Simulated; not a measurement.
# Ti2Cl8O2, a composed functional: a self-consistent calculation at fixed positions

Program: an electronic-structure code (development build), plane waves with its own PAW datasets. The cell is a known structure type with other elements put in, at an estimated volume. It was generated, and needn't be a real material.

## Input

Lengths are in Å, energies in eV and positions fractional. Keys for the starting density, mixing and convergence are left out.

```yaml
crystal:
  lattice:
    - [6.2086308, 0.0, 0.0]
    - [-0.09820779, 6.94637217, 0.0]
    - [-2.18471736, -1.80174332, 6.6775956]
  atoms:
    - { symbol: Ti, position: [0.078, 0.269, 0.214] }
    - { symbol: Ti, position: [0.922, 0.731, 0.786] }
    - { symbol: Cl, position: [0.372, 0.272, 0.515] }
    - { symbol: Cl, position: [0.628, 0.728, 0.485] }
    - { symbol: Cl, position: [0.826, 0.116, 0.331] }
    - { symbol: Cl, position: [0.174, 0.884, 0.669] }
    - { symbol: O, position: [0.006, 0.516, 0.283] }
    - { symbol: O, position: [0.994, 0.484, 0.717] }
    - { symbol: Cl, position: [0.808, 0.139, 0.887] }
    - { symbol: Cl, position: [0.192, 0.861, 0.113] }
    - { symbol: Cl, position: [0.336, 0.314, 0.065] }
    - { symbol: Cl, position: [0.664, 0.686, 0.935] }
kpoints:
  mp_grid: { grid: [3, 3, 3], shift: [0.0, 0.0, 0.0] }
magnetization:
  spin_polarized: false
scf:
  occupations: { method: tetrahedron }
  lower_state_search: "off"
hamiltonian:
  pseudopotentials: { kind: paw }
  xc: { exchange: r2scan, correlation: pbe }
basis:
  ecutwfc: 500
```

## Result

- Free energy: -14821.5554 eV per cell, -1235.1296 eV per atom (its zero depends on the PAW datasets)
- Valence electrons: 92
- k-points at the start of the run: 14
- Spin: not polarised

Electrons near each atom are the smooth valence density's integral over a sphere (radii in Å: Ti 1.40, Cl 1.28, O 0.95). The spheres may overlap, only waves up to 11 Å⁻¹ are summed, and the values aren't ionic charges.

| Atom | Electrons |
|---|---|
| Ti 1 | 11.48 |
| Ti 2 | 11.48 |
| Cl 3 | 6.09 |
| Cl 4 | 6.09 |
| Cl 5 | 6.08 |
| Cl 6 | 6.08 |
| O 7 | 5.48 |
| O 8 | 5.48 |
| Cl 9 | 6.15 |
| Cl 10 | 6.15 |
| Cl 11 | 6.15 |
| Cl 12 | 6.15 |

Long-wave Fourier components of the smooth valence density, as its integral over the cell times exp(-iG·r), in electrons:

| h k l | d, Å | Re | Im |
|---|---|---|---|
| 0 1 0 | 6.707 | -3.44 | 0.00 |
| 0 0 1 | 6.678 | 4.64 | 0.00 |
| 1 0 0 | 5.894 | 24.4 | 0.00 |
| 0 1 -1 | 5.503 | 22.6 | 0.00 |
| 1 0 -1 | 5.326 | 15.1 | 0.00 |
| 1 -1 0 | 4.651 | 7.14 | 0.00 |
| 1 1 -1 | 4.444 | 12.7 | 0.00 |
| 1 1 0 | 4.233 | -13.8 | 0.00 |
| 0 1 1 | 4.215 | -18.7 | 0.00 |
| 1 -1 -1 | 3.943 | -15.2 | 0.00 |
| 1 0 1 | 3.858 | -5.35 | 0.00 |
| 1 -1 1 | 3.701 | 18.7 | 0.00 |
| 1 0 -2 | 3.399 | -8.11 | 0.00 |
| 0 2 -1 | 3.369 | -6.27 | 0.00 |

This state isn't known to be the ground state.
